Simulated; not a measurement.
# Tl2Se4B2, PBE: a self-consistent calculation at fixed positions

Program: an electronic-structure code (development build), plane waves with its own PAW datasets. The cell is a known structure type with other elements put in, then strained and with its atoms displaced. It was generated, and needn't be a real material.

## Input

Lengths are in Å, energies in eV and positions fractional. Keys for the starting density, mixing and convergence are left out.

```yaml
crystal:
  lattice:
    - [-0.052412, -0.040154, 6.216508]
    - [4.07855, -4.145598, 3.100375]
    - [4.052791, 4.067427, -3.167752]
  atoms:
    - { symbol: Tl, position: [0.216866, 0.973114, 0.932472] }
    - { symbol: Tl, position: [0.702939, 0.965756, 0.980685] }
    - { symbol: Se, position: [0.759926, 0.454965, 0.845022] }
    - { symbol: Se, position: [0.143326, 0.229742, 0.494152] }
    - { symbol: Se, position: [0.373627, 0.479581, 0.123541] }
    - { symbol: Se, position: [0.813105, 0.834068, 0.492922] }
    - { symbol: B, position: [0.792005, 0.456898, 0.48393] }
    - { symbol: B, position: [0.278118, 0.468492, 0.573438] }
kpoints:
  mp_grid: { grid: [4, 3, 3], shift: [0.5, 0.5, 0.5] }
magnetization:
  spin_polarized: false
scf:
  occupations: { method: fermi_dirac }
  lower_state_search: "off"
hamiltonian:
  pseudopotentials: { kind: paw }
  xc: pbe
basis:
  ecutwfc: 420
```

## Result

- Free energy: -45073.3786 eV per cell, -5634.1723 eV per atom (its zero depends on the PAW datasets)
- Energy extrapolated to zero smearing: -45073.3686 eV per cell
- Valence electrons: 96
- k-points at the start of the run: 18
- Spin: not polarised

Electrons near each atom are the smooth valence density's integral over a sphere (radii in Å: Tl 1.40, Se 1.40, B 1.15). The spheres may overlap, only waves up to 11 Å⁻¹ are summed, and the values aren't ionic charges.

| Atom | Electrons |
|---|---|
| Tl 1 | 11.21 |
| Tl 2 | 11.22 |
| Se 3 | 14.73 |
| Se 4 | 15.26 |
| Se 5 | 14.75 |
| Se 6 | 14.76 |
| B 7 | 2.39 |
| B 8 | 2.25 |

Long-wave Fourier components of the smooth valence density, as its integral over the cell times exp(-iG·r), in electrons:

| h k l | d, Å | Re | Im |
|---|---|---|---|
| 0 1 0 | 5.820 | -2.48 | -4.52 |
| 0 0 1 | 5.708 | 5.66 | 7.00 |
| 1 0 -1 | 4.978 | -7.39 | -8.04 |
| 1 1 -1 | 4.978 | 3.41 | 1.26 |
| 1 0 0 | 4.916 | 4.24 | 5.54 |
| 1 1 0 | 4.898 | -7.66 | -1.76 |
| 0 1 -1 | 4.086 | -4.94 | -0.10 |
| 0 1 1 | 4.065 | -2.77 | 5.01 |
| 1 -1 -1 | 3.172 | -32.0 | 2.16 |
| 1 2 -1 | 3.172 | 24.0 | -8.70 |
| 1 -1 0 | 3.160 | 25.3 | 3.70 |
| 1 1 -2 | 3.156 | -40.7 | 10.7 |
| 1 0 -2 | 3.151 | 26.1 | -10.5 |
| 1 2 0 | 3.146 | -32.2 | 4.79 |

This state isn't known to be the ground state.
